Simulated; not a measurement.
# Ba2TlYO6, r2SCAN: a self-consistent calculation at fixed positions

Program: an electronic-structure code (development build), plane waves with its own PAW datasets. The cell is a known structure type with other elements put in, then strained and with its atoms displaced. It was generated, and needn't be a real material.

## Input

Lengths are in Å, energies in eV and positions fractional. Keys for the starting density, mixing and convergence are left out.

```yaml
crystal:
  lattice:
    - [0.146973, 4.439705, 4.29004]
    - [4.251804, 0.010007, 4.427007]
    - [4.057229, 4.382097, 0.204581]
  atoms:
    - { symbol: Ba, position: [0.261007, 0.275676, 0.235344] }
    - { symbol: Ba, position: [0.742327, 0.801028, 0.736912] }
    - { symbol: Tl, position: [0.040047, 0.038689, 0.024576] }
    - { symbol: "Y", position: [0.507189, 0.510252, 0.458318] }
    - { symbol: O, position: [0.769132, 0.222781, 0.264047] }
    - { symbol: O, position: [0.182274, 0.749735, 0.293973] }
    - { symbol: O, position: [0.242714, 0.76826, 0.786461] }
    - { symbol: O, position: [0.784866, 0.204727, 0.757912] }
    - { symbol: O, position: [0.275055, 0.209612, 0.736846] }
    - { symbol: O, position: [0.76871, 0.784531, 0.262539] }
kpoints:
  mp_grid: { grid: [4, 4, 4], shift: [0.5, 0.5, 0.5] }
magnetization:
  spin_polarized: false
scf:
  occupations: { method: fermi_dirac }
  lower_state_search: "off"
hamiltonian:
  pseudopotentials: { kind: paw }
  xc: r2scan
basis:
  ecutwfc: 500
```

## Result

- Free energy: -30659.0034 eV per cell, -3065.9003 eV per atom (its zero depends on the PAW datasets)
- Energy extrapolated to zero smearing: -30658.8919 eV per cell
- Valence electrons: 80
- k-points at the start of the run: 32
- Spin: not polarised

Electrons near each atom are the smooth valence density's integral over a sphere (radii in Å: Ba 1.40, Tl 1.40, Y 1.40, O 0.95). The spheres may overlap, only waves up to 11 Å⁻¹ are summed, and the values aren't ionic charges.

| Atom | Electrons |
|---|---|
| Ba 1 | 7.35 |
| Ba 2 | 7.42 |
| Tl 3 | 12.86 |
| Y 4 | 9.15 |
| O 5 | 5.96 |
| O 6 | 5.82 |
| O 7 | 5.57 |
| O 8 | 5.56 |
| O 9 | 5.88 |
| O 10 | 5.57 |

Long-wave Fourier components of the smooth valence density, as its integral over the cell times exp(-iG·r), in electrons:

| h k l | d, Å | Re | Im |
|---|---|---|---|
| 1 1 1 | 5.040 | 5.11 | -7.57 |
| 0 1 0 | 5.027 | 8.41 | -1.74 |
| 1 0 0 | 4.798 | 5.04 | -1.64 |
| 0 0 1 | 4.715 | 0.67 | -3.26 |
| 1 0 1 | 4.405 | 14.8 | -5.86 |
| 1 1 0 | 4.245 | 14.8 | 1.45 |
| 0 1 1 | 4.071 | 14.5 | 0.96 |
| 2 1 1 | 3.082 | 8.68 | -7.40 |
| 1 2 1 | 3.066 | 8.50 | -3.68 |
| 0 1 -1 | 3.032 | 9.61 | -5.84 |
| 1 -1 0 | 3.008 | 10.3 | 1.15 |
| 1 1 2 | 2.972 | 7.10 | -0.64 |
| 1 0 -1 | 2.825 | 7.58 | -0.40 |
| 2 1 2 | 2.651 | -0.06 | -8.00 |

This state isn't known to be the ground state.
